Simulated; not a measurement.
# Ca6Ga2, a composed functional: a self-consistent calculation at fixed positions

Program: an electronic-structure code (development build), plane waves with its own PAW datasets. The cell is a known structure type with other elements put in, then strained and with its atoms displaced. It was generated, and needn't be a real material.

## Input

Lengths are in Å, energies in eV and positions fractional. Keys for the starting density, mixing and convergence are left out.

```yaml
crystal:
  lattice:
    - [5.559984, -0.015821, 0.057127]
    - [-0.015821, 5.664019, -0.022146]
    - [0.057127, -0.022146, 5.62668]
  atoms:
    - { symbol: Ca, position: [0.246204, 0.986858, 0.492364] }
    - { symbol: Ca, position: [0.512428, 0.744992, 0.999491] }
    - { symbol: Ca, position: [0.745872, 0.986386, 0.496882] }
    - { symbol: Ca, position: [0.495097, 0.255556, 0.985465] }
    - { symbol: Ca, position: [0.998936, 0.492915, 0.752938] }
    - { symbol: Ca, position: [0.993391, 0.501174, 0.225501] }
    - { symbol: Ga, position: [0.001763, 0.006089, 0.006545] }
    - { symbol: Ga, position: [0.506429, 0.494018, 0.500735] }
kpoints:
  mp_grid: { grid: [2, 2, 2], shift: [0, 0, 0] }
magnetization:
  spin_polarized: false
scf:
  occupations: { method: fermi_dirac }
hamiltonian:
  pseudopotentials: { kind: paw }
  xc:
    exchange: pbe
    correlation: pbe
    exx: { coeff: 0.26, omega: 0.213 }
basis:
  ecutwfc: 420
```

## Result

The hybrid ran on the mesh above. Its free energy and density were then corrected to a 3×3×3 mesh, by adding the change that a PBE run showed between the two meshes.

- Free energy: -18469.8789 eV per cell, -2308.7349 eV per atom (its zero depends on the PAW datasets)
- Valence electrons: 86
- k-points at the start of the run: 8
- Spin: not polarised

Electrons near each atom are the smooth valence density's integral over a sphere (radii in Å: Ca 1.40, Ga 1.40). The spheres may overlap, only waves up to 11 Å⁻¹ are summed, and the values aren't ionic charges.

| Atom | Electrons |
|---|---|
| Ca 1 | 8.65 |
| Ca 2 | 8.67 |
| Ca 3 | 8.66 |
| Ca 4 | 8.67 |
| Ca 5 | 8.67 |
| Ca 6 | 8.67 |
| Ga 7 | 12.15 |
| Ga 8 | 12.13 |

Long-wave Fourier components of the smooth valence density, as its integral over the cell times exp(-iG·r), in electrons:

| h k l | d, Å | Re | Im |
|---|---|---|---|
| 0 1 0 | 5.664 | -0.61 | 0.18 |
| 0 0 1 | 5.626 | 1.40 | -0.11 |
| 1 0 0 | 5.559 | 0.02 | 1.12 |
| 0 1 -1 | 4.007 | 4.83 | -0.09 |
| 1 0 1 | 3.995 | 8.73 | -1.24 |
| 1 -1 0 | 3.978 | 8.62 | -0.65 |
| 0 1 1 | 3.976 | 6.80 | -2.18 |
| 1 1 0 | 3.957 | 7.10 | -1.14 |
| 1 0 -1 | 3.914 | 8.58 | 0.87 |
| 1 -1 1 | 3.279 | -0.11 | 0.59 |
| 1 1 1 | 3.250 | -1.87 | -0.94 |
| 1 1 -1 | 3.223 | -0.65 | -0.08 |
| 1 -1 -1 | 3.218 | 0.17 | 1.33 |
| 0 2 0 | 2.832 | 27.9 | 2.16 |

This state isn't known to be the ground state.
